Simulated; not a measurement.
# Fe7Mo6, r2SCAN: a self-consistent calculation at fixed positions

Program: an electronic-structure code (development build), plane waves with its own PAW datasets. The cell matches entry 1501463 of the Crystallography Open Database, at 1.033 times its volume per atom.

## Input

Lengths are in Å, energies in eV and positions fractional. Keys for the starting density, mixing and convergence are left out.

```yaml
crystal:
  lattice:
    - [4.791903, 0.0, 0.0]
    - [-2.395952, 1.383306, 8.762141]
    - [2.395952, -4.149917, 0.0]
  atoms:
    - { symbol: Fe, position: [0.0, 0.0, 0.0] }
    - { symbol: Fe, position: [0.589, 0.77026, 0.09063] }
    - { symbol: Fe, position: [0.09063, 0.77026, 0.09063] }
    - { symbol: Fe, position: [0.09063, 0.77026, 0.589] }
    - { symbol: Fe, position: [0.90937, 0.22974, 0.411] }
    - { symbol: Fe, position: [0.90937, 0.22974, 0.90937] }
    - { symbol: Fe, position: [0.411, 0.22974, 0.90937] }
    - { symbol: Mo, position: [0.16645, 0.49935, 0.16645] }
    - { symbol: Mo, position: [0.83355, 0.50065, 0.83355] }
    - { symbol: Mo, position: [0.34837, 0.04511, 0.34837] }
    - { symbol: Mo, position: [0.65163, 0.95489, 0.65163] }
    - { symbol: Mo, position: [0.45128, 0.35384, 0.45128] }
    - { symbol: Mo, position: [0.54872, 0.64616, 0.54872] }
kpoints:
  mp_grid: { grid: [5, 2, 5], shift: [0.0, 0.0, 0.0] }
magnetization:
  spin_polarized: false
scf:
  occupations: { method: gaussian, width: 0.0349 }
  lower_state_search: "off"
hamiltonian:
  pseudopotentials: { kind: paw }
  xc: r2scan
basis:
  ecutwfc: 500
```

## Result

- Free energy: -61201.6389 eV per cell, -4707.8184 eV per atom (its zero depends on the PAW datasets)
- Energy extrapolated to zero smearing: -61201.6309 eV per cell
- Valence electrons: 196
- k-points at the start of the run: 18
- Spin: not polarised

Electrons near each atom are the smooth valence density's integral over a sphere (radii in Å: Fe 1.40, Mo 1.40). The spheres may overlap, only waves up to 11 Å⁻¹ are summed, and the values aren't ionic charges.

| Atom | Electrons |
|---|---|
| Fe 1 | 16.10 |
| Fe 2 | 16.24 |
| Fe 3 | 16.25 |
| Fe 4 | 16.24 |
| Fe 5 | 16.24 |
| Fe 6 | 16.25 |
| Fe 7 | 16.24 |
| Mo 8 | 12.66 |
| Mo 9 | 12.66 |
| Mo 10 | 12.58 |
| Mo 11 | 12.58 |
| Mo 12 | 12.82 |
| Mo 13 | 12.82 |

Long-wave Fourier components of the smooth valence density, as its integral over the cell times exp(-iG·r), in electrons:

| h k l | d, Å | Re | Im |
|---|---|---|---|
| 0 1 0 | 8.762 | 10.2 | 0.00 |
| 0 2 0 | 4.381 | -32.3 | 0.00 |
| 1 0 0 | 4.099 | 14.8 | 0.00 |
| 0 0 1 | 4.099 | 14.8 | 0.00 |
| 1 -1 1 | 4.099 | 14.8 | 0.00 |
| 1 -1 0 | 3.957 | 1.50 | 0.00 |
| 0 1 -1 | 3.957 | 1.50 | 0.00 |
| 1 0 1 | 3.957 | 1.50 | 0.00 |
| 1 1 0 | 3.509 | 11.7 | 0.00 |
| 1 -2 1 | 3.509 | 11.7 | 0.00 |
| 0 1 1 | 3.509 | 11.7 | 0.00 |
| 1 -2 0 | 3.257 | -4.03 | 0.00 |
| 0 2 -1 | 3.257 | -4.03 | 0.00 |
| 1 1 1 | 3.257 | -4.02 | 0.00 |

This state isn't known to be the ground state.
